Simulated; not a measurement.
# Ti2Fe2, r2SCAN: a self-consistent calculation at fixed positions

Program: an electronic-structure code (development build), plane waves with its own PAW datasets. The cell is a crystal's, with a point defect. It was generated, and needn't be a real material.

## Input

Lengths are in Å, energies in eV and positions fractional. Keys for the starting density, mixing and convergence are left out.

```yaml
crystal:
  lattice:
    - [5.798749, -0.097233, 0.023545]
    - [-0.048617, 2.838399, 0.05255]
    - [0.011773, 0.05255, 2.874146]
  atoms:
    - { symbol: Ti, position: [0.242266, 0.491226, 0.496072] }
    - { symbol: Fe, position: [0.744105, 0.501361, 0.484966] }
    - { symbol: Fe, position: [0.000671, 0.995745, 0.996838] }
    - { symbol: Ti, position: [0.507627, 0.015722, 0.980941] }
kpoints:
  mp_grid: { grid: [3, 6, 6], shift: [0.0, 0.5, 0.5] }
magnetization:
  spin_polarized: false
scf:
  occupations: { method: gaussian, width: 0.0924 }
  lower_state_search: "off"
hamiltonian:
  pseudopotentials: { kind: paw }
  xc: r2scan
basis:
  ecutwfc: 500
```

## Result

- Free energy: -13978.9117 eV per cell, -3494.7279 eV per atom (its zero depends on the PAW datasets)
- Energy extrapolated to zero smearing: -13978.9034 eV per cell
- Valence electrons: 56
- k-points at the start of the run: 54
- Spin: not polarised

Electrons near each atom are the smooth valence density's integral over a sphere (radii in Å: Ti 1.40, Fe 1.40). The spheres may overlap, only waves up to 11 Å⁻¹ are summed, and the values aren't ionic charges.

| Atom | Electrons |
|---|---|
| Ti 1 | 11.65 |
| Fe 2 | 16.20 |
| Fe 3 | 16.17 |
| Ti 4 | 11.68 |

Long-wave Fourier components of the smooth valence density, as its integral over the cell times exp(-iG·r), in electrons:

| h k l | d, Å | Re | Im |
|---|---|---|---|
| 1 0 0 | 5.796 | 4.13 | 4.59 |
| 2 0 0 | 2.898 | 0.04 | -2.45 |
| 0 0 1 | 2.873 | 0.00 | -0.16 |
| 0 1 0 | 2.836 | -0.03 | -0.69 |
| 1 0 1 | 2.583 | 4.93 | -4.24 |
| 1 -1 0 | 2.582 | 4.52 | -4.65 |
| 1 0 -1 | 2.565 | 3.35 | -3.18 |
| 1 1 0 | 2.514 | 3.70 | -2.87 |
| 2 -1 0 | 2.062 | 27.2 | 0.63 |
| 0 1 1 | 2.057 | 27.1 | 1.64 |
| 2 0 1 | 2.050 | 26.8 | 2.25 |
| 2 0 -1 | 2.031 | 26.6 | -1.11 |
| 2 1 0 | 1.993 | 26.0 | 0.50 |
| 0 1 -1 | 1.982 | 25.9 | -1.68 |

This state isn't known to be the ground state.
